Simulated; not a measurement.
# Au4Nd6, PBEsol: a self-consistent calculation at fixed positions

Program: an electronic-structure code (development build), plane waves with its own PAW datasets. The cell is a known structure type with other elements put in, at an estimated volume. It was generated, and needn't be a real material.

## Input

Lengths are in Å, energies in eV and positions fractional. Keys for the starting density, mixing and convergence are left out.

```yaml
crystal:
  lattice:
    - [8.35450942, 0.0, 0.0]
    - [0.0, 8.35450942, 0.0]
    - [0.0, 0.0, 4.05026271]
  atoms:
    - { symbol: Au, position: [0.63399, 0.13399, 0.0] }
    - { symbol: Au, position: [0.86601, 0.63399, 0.0] }
    - { symbol: Au, position: [0.36601, 0.86601, 0.0] }
    - { symbol: Au, position: [0.13399, 0.36601, 0.0] }
    - { symbol: Nd, position: [0.0, 0.0, 0.0] }
    - { symbol: Nd, position: [0.5, 0.5, 0.0] }
    - { symbol: Nd, position: [0.16226, 0.66226, 0.5] }
    - { symbol: Nd, position: [0.33774, 0.16226, 0.5] }
    - { symbol: Nd, position: [0.83774, 0.33774, 0.5] }
    - { symbol: Nd, position: [0.66226, 0.83774, 0.5] }
kpoints:
  mp_grid: { grid: [2, 2, 5], shift: [0.0, 0.0, 0.0] }
magnetization:
  spin_polarized: false
scf:
  occupations: { method: fermi_dirac, width: 0.0273 }
  lower_state_search: "off"
hamiltonian:
  pseudopotentials: { kind: paw }
  xc: pbesol
basis:
  ecutwfc: 420
```

## Result

- Free energy: -95436.7055 eV per cell, -9543.6706 eV per atom (its zero depends on the PAW datasets)
- Energy extrapolated to zero smearing: -95436.4763 eV per cell
- Valence electrons: 160
- k-points at the start of the run: 9
- Spin: not polarised

Electrons near each atom are the smooth valence density's integral over a sphere (radii in Å: Au 1.40, Nd 1.40). The spheres may overlap, only waves up to 11 Å⁻¹ are summed, and the values aren't ionic charges.

| Atom | Electrons |
|---|---|
| Au 1 | 17.85 |
| Au 2 | 17.85 |
| Au 3 | 17.85 |
| Au 4 | 17.85 |
| Nd 5 | 11.49 |
| Nd 6 | 11.49 |
| Nd 7 | 11.48 |
| Nd 8 | 11.48 |
| Nd 9 | 11.48 |
| Nd 10 | 11.48 |

Long-wave Fourier components of the smooth valence density, as its integral over the cell times exp(-iG·r), in electrons:

| h k l | d, Å | Re | Im |
|---|---|---|---|
| 1 1 0 | 5.907 | -19.5 | 0.00 |
| 1 -1 0 | 5.907 | -19.5 | 0.00 |
| 0 2 0 | 4.177 | -4.94 | 0.00 |
| 2 0 0 | 4.177 | -4.94 | 0.00 |
| 0 0 1 | 4.050 | 40.1 | 0.00 |
| 1 2 0 | 3.736 | 15.8 | 0.00 |
| 1 -2 0 | 3.736 | -15.8 | 0.00 |
| 2 1 0 | 3.736 | -15.8 | 0.00 |
| 2 -1 0 | 3.736 | 15.8 | 0.00 |
| 1 1 1 | 3.341 | 0.14 | 0.00 |
| 1 1 -1 | 3.341 | 0.14 | 0.00 |
| 1 -1 1 | 3.341 | 0.14 | 0.00 |
| 1 -1 -1 | 3.341 | 0.14 | 0.00 |
| 2 2 0 | 2.954 | 18.5 | 0.00 |

This state isn't known to be the ground state.
